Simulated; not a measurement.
# B3C2Y2, PBE: a self-consistent calculation at fixed positions

Program: an electronic-structure code (development build), plane waves with its own PAW datasets. The cell is strained, with displaced atoms. It was generated, and needn't be a real material.

## Input

Lengths are in Å, energies in eV and positions fractional. Keys for the starting density, mixing and convergence are left out.

```yaml
crystal:
  lattice:
    - [3.301436, 0.135238, -0.022863]
    - [1.377363, -7.187932, -0.090295]
    - [0.02438, -0.041606, -3.655489]
  atoms:
    - { symbol: B, position: [0.012964, 0.986324, 0.004163] }
    - { symbol: C, position: [0.099131, 0.775265, 0.005789] }
    - { symbol: C, position: [0.879273, 0.213635, 0.989655] }
    - { symbol: B, position: [0.212139, 0.55913, 0.991855] }
    - { symbol: B, position: [0.755284, 0.460616, 0.011479] }
    - { symbol: "Y", position: [0.329713, 0.263122, 0.530529] }
    - { symbol: "Y", position: [0.667179, 0.718762, 0.495923] }
kpoints:
  mp_grid: { grid: [6, 3, 5], shift: [0.0, 0.5, 0.5] }
magnetization:
  spin_polarized: false
scf:
  occupations: { method: fermi_dirac }
  lower_state_search: "off"
hamiltonian:
  pseudopotentials: { kind: paw }
  xc: pbe
basis:
  ecutwfc: 420
```

## Result

- Free energy: -8669.0790 eV per cell, -1238.4399 eV per atom (its zero depends on the PAW datasets)
- Energy extrapolated to zero smearing: -8669.0551 eV per cell
- Valence electrons: 39
- k-points at the start of the run: 46
- Spin: not polarised

Electrons near each atom are the smooth valence density's integral over a sphere (radii in Å: B 1.15, C 1.06, Y 1.40). The spheres may overlap, only waves up to 11 Å⁻¹ are summed, and the values aren't ionic charges.

| Atom | Electrons |
|---|---|
| B 1 | 3.06 |
| C 2 | 4.17 |
| C 3 | 3.91 |
| B 4 | 3.35 |
| B 5 | 3.05 |
| Y 6 | 9.07 |
| Y 7 | 9.14 |

Long-wave Fourier components of the smooth valence density, as its integral over the cell times exp(-iG·r), in electrons:

| h k l | d, Å | Re | Im |
|---|---|---|---|
| 0 1 0 | 7.237 | -3.66 | 0.42 |
| 0 0 1 | 3.655 | -1.75 | 1.08 |
| 0 2 0 | 3.618 | -13.0 | -1.87 |
| 0 1 1 | 3.293 | 2.71 | 0.31 |
| 1 0 0 | 3.268 | 0.34 | 0.15 |
| 0 1 -1 | 3.232 | -0.25 | 0.40 |
| 1 1 0 | 3.158 | -3.05 | -0.15 |
| 1 -1 0 | 2.826 | 7.17 | -0.89 |
| 1 2 0 | 2.626 | 4.46 | 0.66 |
| 0 2 1 | 2.602 | 7.32 | -0.19 |
| 0 2 -1 | 2.542 | 7.07 | 1.44 |
| 1 0 1 | 2.448 | 8.58 | -0.23 |
| 1 0 -1 | 2.425 | 6.92 | 0.31 |
| 1 1 1 | 2.413 | 9.57 | 0.32 |

This state isn't known to be the ground state.
